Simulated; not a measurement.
# Pa, a composed functional: a self-consistent calculation at fixed positions

Program: an electronic-structure code (development build), plane waves with its own PAW datasets. The cell matches entry 2310022 of the Crystallography Open Database, at 0.989 times its volume per atom.

## Input

Lengths are in Å, energies in eV and positions fractional. Keys for the starting density, mixing and convergence are left out.

```yaml
crystal:
  lattice:
    - [-1.955249, 1.955249, 1.613018]
    - [1.955249, -1.955249, 1.613018]
    - [1.955249, 1.955249, -1.613018]
  atoms:
    - { symbol: Pa, position: [0.0, 0.0, 0.0] }
kpoints:
  mp_grid: { grid: [4, 4, 4], shift: [0, 0, 0] }
magnetization:
  spin_polarized: false
scf:
  occupations: { method: fermi_dirac }
hamiltonian:
  pseudopotentials: { kind: paw }
  xc:
    exchange: pbe
    correlation: pbe
    exx: { coeff: 0.295, omega: 0.101 }
basis:
  ecutwfc: 420
```

## Result

The hybrid ran on the mesh above. Its free energy and density were then corrected to a 7×7×6 mesh, by adding the change that a PBE run showed between the two meshes.

- Free energy: -13648.6192 eV per cell, -13648.6192 eV per atom (its zero depends on the PAW datasets)
- Valence electrons: 13
- k-points at the start of the run: 13
- Spin: not polarised

Electrons near each atom are the smooth valence density's integral over a sphere (radii in Å: Pa 1.40). The spheres may overlap, only waves up to 11 Å⁻¹ are summed, and the values aren't ionic charges.

| Atom | Electrons |
|---|---|
| Pa 1 | 9.91 |

Long-wave Fourier components of the smooth valence density, as its integral over the cell times exp(-iG·r), in electrons:

| h k l | d, Å | Re | Im |
|---|---|---|---|
| 0 0 1 | 2.765 | 3.86 | 0.00 |
| 1 -1 0 | 2.765 | 3.83 | 0.00 |
| 1 0 0 | 2.489 | 2.94 | 0.00 |
| 1 0 -1 | 2.489 | 2.94 | 0.00 |
| 0 1 0 | 2.489 | 2.94 | 0.00 |
| 0 1 -1 | 2.489 | 2.94 | 0.00 |
| 1 -1 1 | 1.955 | 1.34 | 0.00 |
| 1 -1 -1 | 1.955 | 1.34 | 0.00 |
| 1 1 -1 | 1.613 | 0.52 | 0.00 |
| 0 1 -2 | 1.538 | 0.30 | 0.00 |
| 1 0 1 | 1.538 | 0.30 | 0.00 |
| 1 0 -2 | 1.538 | 0.30 | 0.00 |
| 1 -2 1 | 1.538 | 0.30 | 0.00 |
| 2 -1 0 | 1.538 | 0.30 | 0.00 |

This state isn't known to be the ground state.
